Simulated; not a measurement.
# Mn2Cr4S8, a composed functional +U: a self-consistent calculation at fixed positions

Program: an electronic-structure code (development build), plane waves with its own PAW datasets. The cell is a slab in vacuum. It was generated, and needn't be a real material.

## Input

Lengths are in Å, energies in eV and positions fractional. Keys for the starting density, mixing and convergence are left out.

```yaml
crystal:
  lattice:
    - [7.36726, 0.0, 0.0]
    - [3.772644, -6.174454, 0.0]
    - [0.0, 0.0, 22.11809461]
  atoms:
    - { symbol: Mn, position: [0.139102, 0.120723, 0.49507676], spin: 4.5 }
    - { symbol: Mn, position: [0.47779, 0.502609, 0.57119631], spin: 4.5 }
    - { symbol: Cr, position: [0.679752, 0.679567, 0.39810975], spin: 3.0 }
    - { symbol: Cr, position: [0.66815, 0.132587, 0.38430074], spin: 3.0 }
    - { symbol: Cr, position: [0.78943, 0.819662, 0.52739637], spin: 3.0 }
    - { symbol: Cr, position: [0.16866, 0.663498, 0.40458727], spin: 3.0 }
    - { symbol: S, position: [0.66248, 0.676156, 0.5899034], spin: 0.0 }
    - { symbol: S, position: [0.001783, 0.505205, 0.45353685], spin: 0.0 }
    - { symbol: S, position: [0.500618, 0.474918, 0.44754411], spin: 0.0 }
    - { symbol: S, position: [0.507773, 0.987003, 0.45901694], spin: 0.0 }
    - { symbol: S, position: [0.635968, 0.119461, 0.60071877], spin: 0.0 }
    - { symbol: S, position: [0.947358, 0.987215, 0.46209763], spin: 0.0 }
    - { symbol: S, position: [0.075246, 0.679895, 0.61569927], spin: 0.0 }
    - { symbol: S, position: [0.138113, 0.140534, 0.60823315], spin: 0.0 }
kpoints:
  mp_grid: { grid: [3, 3, 1], shift: [0.5, 0.5, 0.0] }
magnetization:
  spin_polarized: true
scf:
  occupations: { method: gaussian, width: 0.2859 }
hamiltonian:
  pseudopotentials: { kind: paw }
  xc: { exchange: { rpbe: 0.69, pbe: 0.31 }, correlation: lda }
  hubbard:
    projectors: all-electron-ortho-atomic
    sites:
      - { species: Cr, l: d, u: 4.26, j: 0.54 }
      - { species: Mn, l: d, u: 6.78, j: 0.73 }
efield:
  axis: 3
  dipole_correction: true
basis:
  ecutwfc: 420
```

## Result

- Free energy: -28844.6488 eV per cell, -2060.3321 eV per atom (its zero depends on the PAW datasets)
- Energy extrapolated to zero smearing: -28844.4764 eV per cell
- Valence electrons: 134
- k-points at the start of the run: 5
- Spin: collinear
- Total spin moment of the cell: about 22.7 μB

Electrons near each atom are the smooth valence density's integral over a sphere (radii in Å: Mn 1.40, Cr 1.40, S 1.32). The spheres may overlap, only waves up to 11 Å⁻¹ are summed, and the values aren't ionic charges. The spin moments are the program's own, from other spheres that don't overlap.

| Atom | Electrons | Spin moment, μB |
|---|---|---|
| Mn 1 | 14.03 | 4.18 |
| Mn 2 | 13.82 | 4.29 |
| Cr 3 | 13.06 | 3.63 |
| Cr 4 | 12.95 | 3.86 |
| Cr 5 | 13.32 | 2.83 |
| Cr 6 | 13.16 | 3.46 |
| S 7 | 5.33 | -0.39 |
| S 8 | 5.47 | -0.20 |
| S 9 | 5.37 | -0.26 |
| S 10 | 5.50 | -0.21 |
| S 11 | 5.13 | -0.54 |
| S 12 | 5.57 | -0.16 |
| S 13 | 4.99 | -0.57 |
| S 14 | 4.94 | -0.73 |

Long-wave Fourier components of the smooth valence density, as the integral over the cell of the density times exp(-iG·r), in electrons:

| h k l | d, Å | Re | Im |
|---|---|---|---|
| 0 0 1 | 22.118 | -116 | -9.01 |
| 0 0 2 | 11.059 | 71.5 | 14.2 |
| 0 0 3 | 7.373 | -19.7 | -13.3 |
| 1 1 0 | 6.367 | 1.17 | 12.9 |
| 1 0 0 | 6.287 | -5.43 | 15.0 |
| 0 1 0 | 6.175 | 0.78 | 16.8 |
| 1 1 1 | 6.118 | 5.46 | -7.96 |
| 1 1 -1 | 6.118 | -5.66 | -9.99 |
| 1 0 1 | 6.047 | 9.38 | -11.5 |
| 1 0 -1 | 6.047 | -2.67 | -12.2 |
| 0 1 1 | 5.947 | 1.65 | -16.2 |
| 0 1 -1 | 5.947 | -4.94 | -12.7 |
| 0 0 4 | 5.529 | -18.9 | 6.82 |
| 1 1 2 | 5.518 | -10.8 | -2.94 |

This state isn't known to be the ground state.
